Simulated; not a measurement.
# Cd2F6, a composed functional: a self-consistent calculation at fixed positions

Program: an electronic-structure code (development build), plane waves with its own PAW datasets. The cell is a known structure type with other elements put in, at an estimated volume. It was generated, and needn't be a real material.

## Input

Lengths are in Å, energies in eV and positions fractional. Keys for the starting density, mixing and convergence are left out.

```yaml
crystal:
  lattice:
    - [2.450285, 3.692753, 0.0]
    - [2.450285, -3.692753, 0.0]
    - [0.0, 0.0, -7.187502]
  atoms:
    - { symbol: Cd, position: [0.2138, 0.7862, 0.75] }
    - { symbol: Cd, position: [0.7862, 0.2138, 0.25] }
    - { symbol: F, position: [0.6004, 0.7056, 0.75] }
    - { symbol: F, position: [0.7056, 0.6004, 0.25] }
    - { symbol: F, position: [0.0338, 0.4458, 0.9315] }
    - { symbol: F, position: [0.0338, 0.4458, 0.5685] }
    - { symbol: F, position: [0.4458, 0.0338, 0.0685] }
    - { symbol: F, position: [0.4458, 0.0338, 0.4315] }
kpoints:
  mp_grid: { grid: [5, 5, 3], shift: [0.0, 0.0, 0.0] }
magnetization:
  spin_polarized: false
scf:
  occupations: { method: fermi_dirac, width: 0.021 }
  lower_state_search: "off"
hamiltonian:
  pseudopotentials: { kind: paw }
  xc: { exchange: r2scan, correlation: pbesol }
basis:
  ecutwfc: 500
```

## Result

- Free energy: -21413.4316 eV per cell, -2676.6790 eV per atom (its zero depends on the PAW datasets)
- Energy extrapolated to zero smearing: -21413.4239 eV per cell
- Valence electrons: 82
- k-points at the start of the run: 18
- Spin: not polarised

Electrons near each atom are the smooth valence density's integral over a sphere (radii in Å: Cd 1.40, F 0.96). The spheres may overlap, only waves up to 11 Å⁻¹ are summed, and the values aren't ionic charges.

| Atom | Electrons |
|---|---|
| Cd 1 | 19.09 |
| Cd 2 | 19.09 |
| F 3 | 6.70 |
| F 4 | 6.70 |
| F 5 | 6.69 |
| F 6 | 6.69 |
| F 7 | 6.69 |
| F 8 | 6.69 |

Long-wave Fourier components of the smooth valence density, as its integral over the cell times exp(-iG·r), in electrons:

| h k l | d, Å | Re | Im |
|---|---|---|---|
| 1 0 0 | 4.083 | 0.59 | 2.93 |
| 0 1 0 | 4.083 | 0.59 | 2.93 |
| 1 -1 0 | 3.693 | -37.8 | 0.00 |
| 0 0 2 | 3.594 | -25.7 | 0.00 |
| 1 0 1 | 3.550 | 30.1 | 6.36 |
| 1 0 -1 | 3.550 | -30.1 | -6.36 |
| 0 1 1 | 3.550 | -30.1 | -6.36 |
| 0 1 -1 | 3.550 | 30.1 | 6.36 |
| 1 -1 1 | 3.285 | 0.19 | 0.00 |
| 1 -1 -1 | 3.285 | -0.19 | 0.00 |
| 0 1 2 | 2.698 | 0.12 | -11.7 |
| 0 1 -2 | 2.698 | 0.12 | -11.7 |
| 1 0 2 | 2.698 | 0.12 | -11.7 |
| 1 0 -2 | 2.698 | 0.12 | -11.7 |

This state isn't known to be the ground state.
